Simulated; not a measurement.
# YF6Cr, PBE +U: a self-consistent calculation at fixed positions

Program: an electronic-structure code (development build), plane waves with its own PAW datasets. The cell is a known structure type with other elements put in, then strained and with its atoms displaced. It was generated, and needn't be a real material.

## Input

Lengths are in Å, energies in eV and positions fractional. Keys for the starting density, mixing and convergence are left out.

```yaml
crystal:
  lattice:
    - [3.511095, 2.036127, 2.275148]
    - [-3.503128, 2.027674, 2.270353]
    - [-0.003337, -4.058558, 2.268046]
  atoms:
    - { symbol: "Y", position: [0.491765, 0.500324, 0.508224] }
    - { symbol: F, position: [0.26392, 0.89135, 0.258808] }
    - { symbol: F, position: [0.26128, 0.271466, 0.893677] }
    - { symbol: F, position: [0.891654, 0.269517, 0.263652] }
    - { symbol: F, position: [0.748144, 0.115806, 0.7255] }
    - { symbol: F, position: [0.112296, 0.748792, 0.740368] }
    - { symbol: F, position: [0.745824, 0.727025, 0.113139] }
    - { symbol: Cr, position: [0.997849, 0.00841, 0.997515] }
kpoints:
  mp_grid: { grid: [4, 4, 4], shift: [0.5, 0.5, 0.5] }
magnetization:
  spin_polarized: true
scf:
  occupations: { method: gaussian, width: 0.0353 }
hamiltonian:
  pseudopotentials: { kind: paw }
  xc: pbe
  hubbard:
    projectors: all-electron-ortho-atomic
    sites: [{ species: Cr, l: d, u_eff: 2.74 }]
basis:
  ecutwfc: 420
```

## Result

- Free energy: -12081.7443 eV per cell, -1510.2180 eV per atom (its zero depends on the PAW datasets)
- Energy extrapolated to zero smearing: -12081.7443 eV per cell
- Valence electrons: 67
- k-points at the start of the run: 32
- Spin: collinear
- Total spin moment of the cell: about 3.0 μB

Electrons near each atom are the smooth valence density's integral over a sphere (radii in Å: Y 1.40, F 0.96, Cr 1.40). The spheres may overlap, only waves up to 11 Å⁻¹ are summed, and the values aren't ionic charges. The spin moments are the program's own, from other spheres that don't overlap.

| Atom | Electrons | Spin moment, μB |
|---|---|---|
| Y 1 | 8.34 | 0.01 |
| F 2 | 6.77 | 0.02 |
| F 3 | 6.79 | 0.02 |
| F 4 | 6.78 | 0.03 |
| F 5 | 6.79 | 0.03 |
| F 6 | 6.79 | 0.02 |
| F 7 | 6.76 | 0.02 |
| Cr 8 | 16.11 | 2.18 |

Eigenvalues of the Hubbard occupation matrices (spin up; spin down):

- Cr 8 3d: 0.27 0.27 0.97 0.97 0.97; 0.11 0.11 0.12 0.22 0.23

Long-wave Fourier components of the smooth valence density, as its integral over the cell times exp(-iG·r), in electrons:

| h k l | d, Å | Re | Im |
|---|---|---|---|
| 1 0 0 | 4.543 | 12.6 | -0.30 |
| 0 0 1 | 4.537 | 11.7 | 0.26 |
| 0 1 0 | 4.532 | 11.2 | -0.74 |
| 1 0 -1 | 3.518 | 11.5 | -0.41 |
| 0 1 -1 | 3.510 | 10.4 | -0.52 |
| 1 -1 0 | 3.507 | 11.4 | 0.42 |
| 1 1 0 | 2.975 | 16.6 | -0.77 |
| 1 0 1 | 2.972 | 16.3 | -0.29 |
| 0 1 1 | 2.970 | 15.3 | 0.21 |
| 1 1 -1 | 2.782 | 13.0 | -2.30 |
| 1 -1 -1 | 2.776 | 14.1 | -1.04 |
| 1 -1 1 | 2.774 | 12.8 | 0.39 |
| 2 0 0 | 2.271 | -5.19 | 1.62 |
| 1 1 1 | 2.271 | -19.6 | 0.87 |

This state isn't known to be the ground state.
